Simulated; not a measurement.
# Co2Ni2O6, a composed functional: a self-consistent calculation at fixed positions

Program: an electronic-structure code (development build), plane waves with its own PAW datasets. The cell is a known structure type with other elements put in, at an estimated volume. It was generated, and needn't be a real material.

## Input

Lengths are in Å, energies in eV and positions fractional. Keys for the starting density, mixing and convergence are left out.

```yaml
crystal:
  lattice:
    - [2.102761, -1.550292, -3.863312]
    - [0.0, 2.61247, -3.863312]
    - [3.069056, 1.550292, 3.863312]
  atoms:
    - { symbol: Co, position: [0.342, 0.342, 0.026], spin: 3.0 }
    - { symbol: Co, position: [0.658, 0.658, 0.974], spin: 3.0 }
    - { symbol: Ni, position: [0.156, 0.156, 0.468], spin: 2.0 }
    - { symbol: Ni, position: [0.844, 0.844, 0.532], spin: 2.0 }
    - { symbol: O, position: [0.54, 0.97, 0.77], spin: 0.0 }
    - { symbol: O, position: [0.26, 0.54, 0.77], spin: 0.0 }
    - { symbol: O, position: [0.97, 0.26, 0.77], spin: 0.0 }
    - { symbol: O, position: [0.46, 0.03, 0.23], spin: 0.0 }
    - { symbol: O, position: [0.74, 0.46, 0.23], spin: 0.0 }
    - { symbol: O, position: [0.03, 0.74, 0.23], spin: 0.0 }
kpoints:
  mp_grid: { grid: [5, 5, 4], shift: [0.5, 0.5, 0.5] }
magnetization:
  spin_polarized: true
scf:
  occupations: { method: fermi_dirac }
hamiltonian:
  pseudopotentials: { kind: paw }
  xc: { exchange: { slater: 0.56, rpbe: 0.44 }, correlation: pbe }
basis:
  ecutwfc: 420
```

## Result

- Free energy: -25063.8673 eV per cell, -2506.3867 eV per atom (its zero depends on the PAW datasets)
- Energy extrapolated to zero smearing: -25063.7869 eV per cell
- Valence electrons: 106
- k-points at the start of the run: 50
- Spin: collinear
- Total spin moment of the cell: about 1.9 μB

Electrons near each atom are the smooth valence density's integral over a sphere (radii in Å: Co 1.39, Ni 1.38, O 0.95). The spheres may overlap, only waves up to 11 Å⁻¹ are summed, and the values aren't ionic charges. The spin moments are the program's own, from other spheres that don't overlap.

| Atom | Electrons | Spin moment, μB |
|---|---|---|
| Co 1 | 19.16 | 0.03 |
| Co 2 | 19.16 | 0.03 |
| Ni 3 | 18.68 | 0.71 |
| Ni 4 | 18.68 | 0.71 |
| O 5 | 5.77 | 0.06 |
| O 6 | 5.77 | 0.06 |
| O 7 | 5.77 | 0.06 |
| O 8 | 5.77 | 0.06 |
| O 9 | 5.77 | 0.06 |
| O 10 | 5.77 | 0.06 |

Long-wave Fourier components of the smooth valence density, as its integral over the cell times exp(-iG·r), in electrons:

| h k l | d, Å | Re | Im |
|---|---|---|---|
| 0 0 1 | 4.416 | 2.10 | 0.00 |
| 1 0 0 | 3.863 | 0.95 | 0.00 |
| 1 1 -1 | 3.863 | 0.95 | 0.00 |
| 0 1 0 | 3.863 | 0.95 | 0.00 |
| 1 0 -1 | 3.448 | -26.8 | 0.00 |
| 1 1 0 | 3.448 | -26.8 | 0.00 |
| 0 1 -1 | 3.448 | -26.8 | 0.00 |
| 0 1 1 | 2.561 | -28.7 | 0.00 |
| 1 1 -2 | 2.561 | -28.7 | 0.00 |
| 1 0 1 | 2.561 | -28.7 | 0.00 |
| 2 1 -1 | 2.332 | 35.3 | 0.00 |
| 1 2 -1 | 2.332 | 35.3 | 0.00 |
| 1 -1 0 | 2.332 | 35.3 | 0.00 |
| 0 1 -2 | 2.215 | -1.51 | 0.00 |

This state isn't known to be the ground state.
